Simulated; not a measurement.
# Sc2NiMoO6, r2SCAN: a self-consistent calculation at fixed positions

Program: an electronic-structure code (development build), plane waves with its own PAW datasets. The cell is a known structure type with other elements put in, at an estimated volume. It was generated, and needn't be a real material.

## Input

Lengths are in Å, energies in eV and positions fractional. Keys for the starting density, mixing and convergence are left out.

```yaml
crystal:
  lattice:
    - [0.0, 3.70413, 3.70413]
    - [3.70413, 0.0, 3.70413]
    - [3.70413, 3.70413, 0.0]
  atoms:
    - { symbol: Sc, position: [0.25, 0.25, 0.25] }
    - { symbol: Sc, position: [0.75, 0.75, 0.75] }
    - { symbol: Ni, position: [0.0, 0.0, 0.0] }
    - { symbol: Mo, position: [0.5, 0.5, 0.5] }
    - { symbol: O, position: [0.7395, 0.2605, 0.2605] }
    - { symbol: O, position: [0.2605, 0.7395, 0.2605] }
    - { symbol: O, position: [0.2605, 0.7395, 0.7395] }
    - { symbol: O, position: [0.7395, 0.2605, 0.7395] }
    - { symbol: O, position: [0.2605, 0.2605, 0.7395] }
    - { symbol: O, position: [0.7395, 0.7395, 0.2605] }
kpoints:
  mp_grid: { grid: [4, 4, 4], shift: [0.0, 0.0, 0.0] }
magnetization:
  spin_polarized: false
scf:
  occupations: { method: fermi_dirac, width: 0.1072 }
  lower_state_search: "off"
hamiltonian:
  pseudopotentials: { kind: paw }
  xc: r2scan
basis:
  ecutwfc: 500
```

## Result

- Free energy: -18506.7134 eV per cell, -1850.6713 eV per atom (its zero depends on the PAW datasets)
- Energy extrapolated to zero smearing: -18506.5344 eV per cell
- Valence electrons: 90
- k-points at the start of the run: 8
- Spin: not polarised

Electrons near each atom are the smooth valence density's integral over a sphere (radii in Å: Sc 1.40, Ni 1.38, Mo 1.40, O 0.95). The spheres may overlap, only waves up to 11 Å⁻¹ are summed, and the values aren't ionic charges.

| Atom | Electrons |
|---|---|
| Sc 1 | 9.26 |
| Sc 2 | 9.26 |
| Ni 3 | 18.71 |
| Mo 4 | 15.95 |
| O 5 | 5.91 |
| O 6 | 5.91 |
| O 7 | 5.91 |
| O 8 | 5.91 |
| O 9 | 5.91 |
| O 10 | 5.91 |

Long-wave Fourier components of the smooth valence density, as its integral over the cell times exp(-iG·r), in electrons:

| h k l | d, Å | Re | Im |
|---|---|---|---|
| 0 0 1 | 4.277 | 3.36 | 0.00 |
| 0 1 0 | 4.277 | 3.36 | 0.00 |
| 1 0 0 | 4.277 | 3.36 | 0.00 |
| 1 1 1 | 4.277 | 3.36 | 0.00 |
| 0 1 1 | 3.704 | 19.4 | 0.00 |
| 1 0 1 | 3.704 | 19.4 | 0.00 |
| 1 1 0 | 3.704 | 19.4 | 0.00 |
| 0 1 -1 | 2.619 | 22.2 | 0.00 |
| 1 0 -1 | 2.619 | 22.2 | 0.00 |
| 1 1 2 | 2.619 | 22.2 | 0.00 |
| 1 2 1 | 2.619 | 22.2 | 0.00 |
| 1 -1 0 | 2.619 | 22.2 | 0.00 |
| 2 1 1 | 2.619 | 22.2 | 0.00 |
| 0 1 2 | 2.234 | 6.68 | 0.00 |

This state isn't known to be the ground state.
